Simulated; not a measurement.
# BeLa, HSE06: a self-consistent calculation at fixed positions

Program: an electronic-structure code (development build), plane waves with its own PAW datasets. The cell is a known structure type with other elements put in, at an estimated volume. It was generated, and needn't be a real material.

## Input

Lengths are in Å, energies in eV and positions fractional. Keys for the starting density, mixing and convergence are left out.

```yaml
crystal:
  lattice:
    - [3.580348, 0.0, 0.0]
    - [0.0, 3.580348, 0.0]
    - [0.0, 0.0, 3.580348]
  atoms:
    - { symbol: Be, position: [0.0, 0.0, 0.0] }
    - { symbol: La, position: [0.5, 0.5, 0.5] }
kpoints:
  mp_grid: { grid: [3, 3, 3], shift: [0, 0, 0] }
magnetization:
  spin_polarized: false
scf:
  occupations: { method: gaussian, width: 0.243 }
hamiltonian:
  pseudopotentials: { kind: paw }
  xc: hse06
basis:
  ecutwfc: 420
```

## Result

The hybrid ran on the mesh above. Its free energy and density were then corrected to a 5×5×5 mesh, by adding the change that a PBE run showed between the two meshes.

- Free energy: -6346.9480 eV per cell, -3173.4740 eV per atom (its zero depends on the PAW datasets)
- Valence electrons: 13
- k-points at the start of the run: 4
- Spin: not polarised

Electrons near each atom are the smooth valence density's integral over a sphere (radii in Å: Be 1.31, La 1.40). The spheres may overlap, only waves up to 11 Å⁻¹ are summed, and the values aren't ionic charges.

| Atom | Electrons |
|---|---|
| Be 1 | 1.56 |
| La 2 | 8.25 |

Long-wave Fourier components of the smooth valence density, as its integral over the cell times exp(-iG·r), in electrons:

| h k l | d, Å | Re | Im |
|---|---|---|---|
| 0 0 1 | 3.580 | -4.33 | 0.00 |
| 0 1 0 | 3.580 | -4.33 | 0.00 |
| 1 0 0 | 3.580 | -4.33 | 0.00 |
| 0 1 1 | 2.532 | 3.04 | 0.00 |
| 0 1 -1 | 2.532 | 3.04 | 0.00 |
| 1 0 1 | 2.532 | 3.04 | 0.00 |
| 1 0 -1 | 2.532 | 3.04 | 0.00 |
| 1 1 0 | 2.532 | 3.04 | 0.00 |
| 1 -1 0 | 2.532 | 3.04 | 0.00 |
| 1 1 1 | 2.067 | -1.67 | 0.00 |
| 1 1 -1 | 2.067 | -1.67 | 0.00 |
| 1 -1 1 | 2.067 | -1.67 | 0.00 |
| 1 -1 -1 | 2.067 | -1.67 | 0.00 |
| 0 0 2 | 1.790 | 0.81 | 0.00 |

This state isn't known to be the ground state.
